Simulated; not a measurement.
# TaAsLi2Be2, r2SCAN: a self-consistent calculation at fixed positions

Program: an electronic-structure code (development build), plane waves with its own PAW datasets. The cell is a crystal's, with a point defect. It was generated, and needn't be a real material.

## Input

Lengths are in Å, energies in eV and positions fractional. Keys for the starting density, mixing and convergence are left out.

```yaml
crystal:
  lattice:
    - [3.96525, 0.142909, 0.120943]
    - [0.142909, 3.66705, -0.020987]
    - [0.200625, -0.034814, 5.891607]
  atoms:
    - { symbol: Ta, position: [0.985998, 0.464241, 0.785362] }
    - { symbol: As, position: [0.470255, 0.973727, 0.227973] }
    - { symbol: Li, position: [0.015167, 0.474087, 0.385557] }
    - { symbol: Li, position: [0.473044, 0.062261, 0.64939] }
    - { symbol: Be, position: [0.069161, 0.022848, 0.001622] }
    - { symbol: Be, position: [0.52293, 0.537924, 0.987485] }
kpoints:
  mp_grid: { grid: [5, 5, 3], shift: [0.5, 0.5, 0.0] }
magnetization:
  spin_polarized: false
scf:
  occupations: { method: fermi_dirac, width: 0.0287 }
  lower_state_search: "off"
hamiltonian:
  pseudopotentials: { kind: paw }
  xc: r2scan
basis:
  ecutwfc: 500
```

## Result

- Free energy: -15400.7501 eV per cell, -2566.7917 eV per atom (its zero depends on the PAW datasets)
- Energy extrapolated to zero smearing: -15400.7440 eV per cell
- Valence electrons: 38
- k-points at the start of the run: 38
- Spin: not polarised

Electrons near each atom are the smooth valence density's integral over a sphere (radii in Å: Ta 1.40, As 1.40, Li 1.40, Be 1.31). The spheres may overlap, only waves up to 11 Å⁻¹ are summed, and the values aren't ionic charges.

| Atom | Electrons |
|---|---|
| Ta 1 | 11.46 |
| As 2 | 14.21 |
| Li 3 | 2.86 |
| Li 4 | 3.07 |
| Be 5 | 2.51 |
| Be 6 | 2.47 |

Long-wave Fourier components of the smooth valence density, as its integral over the cell times exp(-iG·r), in electrons:

| h k l | d, Å | Re | Im |
|---|---|---|---|
| 0 0 1 | 5.882 | 3.82 | -2.19 |
| 1 0 0 | 3.950 | -3.07 | -2.33 |
| 0 1 0 | 3.659 | 3.23 | -1.01 |
| 1 0 1 | 3.383 | -2.57 | 14.9 |
| 1 0 -1 | 3.185 | 2.21 | -14.1 |
| 0 1 -1 | 3.128 | -3.37 | 14.6 |
| 0 1 1 | 3.086 | 3.68 | -13.3 |
| 0 0 2 | 2.941 | -14.5 | 0.45 |
| 1 1 0 | 2.792 | -17.3 | -5.47 |
| 1 -1 0 | 2.589 | -16.6 | -0.04 |
| 1 1 1 | 2.556 | -1.26 | 1.84 |
| 1 1 -1 | 2.489 | 2.33 | -4.68 |
| 1 0 2 | 2.436 | 3.61 | 8.72 |
| 1 -1 1 | 2.417 | 0.43 | 4.05 |

This state isn't known to be the ground state.
